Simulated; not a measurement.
# O12W2Sr4Rh2, PBE: a self-consistent calculation at fixed positions

Program: an electronic-structure code (development build), plane waves with its own PAW datasets. The cell is a slab in vacuum. It was generated, and needn't be a real material.

## Input

Lengths are in Å, energies in eV and positions fractional. Keys for the starting density, mixing and convergence are left out.

```yaml
crystal:
  lattice:
    - [5.827997, 0.0, 0.0]
    - [2.975102, -5.018375, 0.0]
    - [0.0, 0.0, 22.49333738]
  atoms:
    - { symbol: O, position: [0.091736, 0.153709, 0.3767658] }
    - { symbol: O, position: [0.785286, 0.818513, 0.58180705] }
    - { symbol: O, position: [0.013209, 0.467154, 0.47739261] }
    - { symbol: O, position: [0.678858, 0.136191, 0.68298832] }
    - { symbol: O, position: [0.49802, 0.442089, 0.46195317] }
    - { symbol: O, position: [0.185351, 0.100331, 0.66903316] }
    - { symbol: O, position: [0.596763, 0.115889, 0.3643588] }
    - { symbol: O, position: [0.273363, 0.776816, 0.56964938] }
    - { symbol: O, position: [0.13778, 0.620039, 0.36760547] }
    - { symbol: O, position: [0.817293, 0.279498, 0.57573857] }
    - { symbol: O, position: [0.473041, 0.959949, 0.46739699] }
    - { symbol: O, position: [0.154452, 0.620679, 0.67679383] }
    - { symbol: W, position: [0.292462, 0.298209, 0.41939189] }
    - { symbol: W, position: [0.984192, 0.953221, 0.62609653] }
    - { symbol: Sr, position: [0.629295, 0.624319, 0.36556674] }
    - { symbol: Sr, position: [0.310278, 0.29732, 0.57328849] }
    - { symbol: Sr, position: [0.97813, 0.959854, 0.46991727] }
    - { symbol: Sr, position: [0.648318, 0.61645, 0.67643649] }
    - { symbol: Rh, position: [0.955501, 0.960719, 0.31701168] }
    - { symbol: Rh, position: [0.643806, 0.626716, 0.52045075] }
kpoints:
  mp_grid: { grid: [4, 4, 1], shift: [0.0, 0.5, 0.0] }
magnetization:
  spin_polarized: false
scf:
  occupations: { method: fermi_dirac }
hamiltonian:
  pseudopotentials: { kind: paw }
  xc: pbe
basis:
  ecutwfc: 420
efield:
  axis: 3
  dipole_correction: true
```

## Result

- Free energy: -54569.4566 eV per cell, -2728.4728 eV per atom (its zero depends on the PAW datasets)
- Energy extrapolated to zero smearing: -54569.2821 eV per cell
- Valence electrons: 174
- k-points at the start of the run: 8
- Spin: not polarised

Electrons near each atom are the smooth valence density's integral over a sphere (radii in Å: O 0.95, W 1.40, Sr 1.40, Rh 1.40). The spheres may overlap, only waves up to 11 Å⁻¹ are summed, and the values aren't ionic charges.

| Atom | Electrons |
|---|---|
| O 1 | 5.66 |
| O 2 | 5.68 |
| O 3 | 5.72 |
| O 4 | 5.54 |
| O 5 | 5.67 |
| O 6 | 5.57 |
| O 7 | 5.66 |
| O 8 | 5.71 |
| O 9 | 5.66 |
| O 10 | 5.68 |
| O 11 | 5.68 |
| O 12 | 5.54 |
| W 13 | 12.99 |
| W 14 | 12.96 |
| Sr 15 | 7.95 |
| Sr 16 | 7.99 |
| Sr 17 | 7.99 |
| Sr 18 | 7.92 |
| Rh 19 | 16.07 |
| Rh 20 | 16.21 |

Long-wave Fourier components of the smooth valence density, as its integral over the cell times exp(-iG·r), in electrons:

| h k l | d, Å | Re | Im |
|---|---|---|---|
| 0 0 1 | 22.493 | -128 | 1.63 |
| 0 0 2 | 11.247 | 33.9 | -0.35 |
| 0 0 3 | 7.498 | 29.0 | -2.32 |
| 0 0 4 | 5.623 | -25.9 | 1.79 |
| 1 1 0 | 5.066 | 12.5 | 4.35 |
| 0 1 0 | 5.018 | 9.87 | 6.13 |
| 1 0 0 | 5.013 | 11.9 | 5.49 |
| 1 1 1 | 4.943 | 4.38 | 2.20 |
| 1 1 -1 | 4.943 | -10.6 | 0.66 |
| 0 1 1 | 4.898 | -5.12 | -8.70 |
| 0 1 -1 | 4.898 | 4.36 | 1.19 |
| 1 0 1 | 4.893 | -5.86 | -7.05 |
| 1 0 -1 | 4.893 | 0.69 | 1.63 |
| 1 1 2 | 4.619 | -22.0 | -19.9 |

This state isn't known to be the ground state.
